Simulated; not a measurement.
# STm, BLYP: a self-consistent calculation at fixed positions

Program: an electronic-structure code (development build), plane waves with its own PAW datasets. The cell is a known structure type with other elements put in, at an estimated volume. It was generated, and needn't be a real material.

## Input

Lengths are in Å, energies in eV and positions fractional. Keys for the starting density, mixing and convergence are left out.

```yaml
crystal:
  lattice:
    - [0.0, 2.717218, 2.717218]
    - [2.717218, 0.0, 2.717218]
    - [2.717218, 2.717218, 0.0]
  atoms:
    - { symbol: S, position: [0.5, 0.5, 0.5] }
    - { symbol: Tm, position: [0.0, 0.0, 0.0] }
kpoints:
  mp_grid: { grid: [6, 6, 6], shift: [0.0, 0.0, 0.0] }
magnetization:
  spin_polarized: false
scf:
  occupations: { method: fermi_dirac }
  lower_state_search: "off"
hamiltonian:
  pseudopotentials: { kind: paw }
  xc: blyp
basis:
  ecutwfc: 420
```

## Result

- Free energy: -13845.2151 eV per cell, -6922.6075 eV per atom (its zero depends on the PAW datasets)
- Energy extrapolated to zero smearing: -13845.0452 eV per cell
- Valence electrons: 29
- k-points at the start of the run: 16
- Spin: not polarised

Electrons near each atom are the smooth valence density's integral over a sphere (radii in Å: S 1.32, Tm 1.40). The spheres may overlap, only waves up to 11 Å⁻¹ are summed, and the values aren't ionic charges.

| Atom | Electrons |
|---|---|
| S 1 | 5.59 |
| Tm 2 | 21.02 |

Long-wave Fourier components of the smooth valence density, as its integral over the cell times exp(-iG·r), in electrons:

| h k l | d, Å | Re | Im |
|---|---|---|---|
| 0 0 1 | 3.138 | 13.3 | 0.00 |
| 0 1 0 | 3.138 | 13.3 | 0.00 |
| 1 0 0 | 3.138 | 13.3 | 0.00 |
| 1 1 1 | 3.138 | 13.3 | 0.00 |
| 0 1 1 | 2.717 | 17.2 | 0.00 |
| 1 0 1 | 2.717 | 17.2 | 0.00 |
| 1 1 0 | 2.717 | 17.2 | 0.00 |
| 1 2 1 | 1.921 | 11.8 | 0.00 |
| 2 1 1 | 1.921 | 11.8 | 0.00 |
| 0 1 -1 | 1.921 | 11.8 | 0.00 |
| 1 0 -1 | 1.921 | 11.8 | 0.00 |
| 1 1 2 | 1.921 | 11.8 | 0.00 |
| 1 -1 0 | 1.921 | 11.8 | 0.00 |
| 0 1 2 | 1.639 | 9.14 | 0.00 |

This state isn't known to be the ground state.
